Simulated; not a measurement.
# Ca2Sn2Si2O10, PBE: a self-consistent calculation at fixed positions

Program: an electronic-structure code (development build), plane waves with its own PAW datasets. The cell is strained, with displaced atoms. It was generated, and needn't be a real material.

## Input

Lengths are in Å, energies in eV and positions fractional. Keys for the starting density, mixing and convergence are left out.

```yaml
crystal:
  lattice:
    - [-7.236476, 0.011073, -0.011125]
    - [-1.324158, -4.491202, 3.096147]
    - [-1.337917, 4.485669, 3.082173]
  atoms:
    - { symbol: Ca, position: [0.752162, 0.828158, 0.17032] }
    - { symbol: Ca, position: [0.247638, 0.169939, 0.836308] }
    - { symbol: Sn, position: [0.49344, 0.499857, 0.502981] }
    - { symbol: Sn, position: [0.996452, 0.499423, 0.515594] }
    - { symbol: Si, position: [0.243428, 0.787588, 0.175819] }
    - { symbol: Si, position: [0.751783, 0.182813, 0.832673] }
    - { symbol: O, position: [0.255168, 0.416442, 0.590245] }
    - { symbol: O, position: [0.75497, 0.580708, 0.407799] }
    - { symbol: O, position: [0.084995, 0.093721, 0.243401] }
    - { symbol: O, position: [0.416387, 0.758978, 0.877443] }
    - { symbol: O, position: [0.913657, 0.884512, 0.759239] }
    - { symbol: O, position: [0.588225, 0.245088, 0.107325] }
    - { symbol: O, position: [0.626944, 0.172763, 0.593065] }
    - { symbol: O, position: [0.882637, 0.405107, 0.826948] }
    - { symbol: O, position: [0.359263, 0.83269, 0.40595] }
    - { symbol: O, position: [0.119108, 0.600851, 0.183132] }
kpoints:
  mp_grid: { grid: [3, 4, 4], shift: [0.5, 0.0, 0.5] }
magnetization:
  spin_polarized: false
scf:
  occupations: { method: fermi_dirac }
  lower_state_search: "off"
hamiltonian:
  pseudopotentials: { kind: paw }
  xc: pbe
basis:
  ecutwfc: 420
```

## Result

- Free energy: -22641.9125 eV per cell, -1415.1195 eV per atom (its zero depends on the PAW datasets)
- Energy extrapolated to zero smearing: -22641.9125 eV per cell
- Valence electrons: 116
- k-points at the start of the run: 24
- Spin: not polarised

Electrons near each atom are the smooth valence density's integral over a sphere (radii in Å: Ca 1.40, Sn 1.40, Si 1.40, O 0.95). The spheres may overlap, only waves up to 11 Å⁻¹ are summed, and the values aren't ionic charges.

| Atom | Electrons |
|---|---|
| Ca 1 | 8.54 |
| Ca 2 | 8.51 |
| Sn 3 | 12.85 |
| Sn 4 | 12.75 |
| Si 5 | 6.62 |
| Si 6 | 6.24 |
| O 7 | 5.85 |
| O 8 | 5.78 |
| O 9 | 5.77 |
| O 10 | 5.77 |
| O 11 | 5.83 |
| O 12 | 5.87 |
| O 13 | 5.75 |
| O 14 | 5.82 |
| O 15 | 5.79 |
| O 16 | 5.92 |

Long-wave Fourier components of the smooth valence density, as its integral over the cell times exp(-iG·r), in electrons:

| h k l | d, Å | Re | Im |
|---|---|---|---|
| 1 0 0 | 6.650 | 1.20 | -0.43 |
| 0 1 0 | 5.099 | -17.1 | 0.73 |
| 0 0 1 | 5.084 | -16.9 | 1.17 |
| 1 0 1 | 4.881 | 5.42 | 0.70 |
| 1 1 0 | 4.878 | -3.93 | 0.89 |
| 0 1 -1 | 4.488 | 10.9 | 0.94 |
| 1 -1 1 | 3.727 | -2.09 | -0.60 |
| 1 1 -1 | 3.713 | -0.17 | 1.26 |
| 1 -1 0 | 3.533 | -1.41 | -1.22 |
| 1 0 -1 | 3.522 | 0.71 | 0.90 |
| 1 1 1 | 3.354 | -0.19 | -1.83 |
| 2 0 0 | 3.325 | 1.84 | 1.39 |
| 2 0 1 | 3.324 | -28.7 | 0.41 |
| 2 1 0 | 3.318 | -29.4 | -2.29 |

This state isn't known to be the ground state.
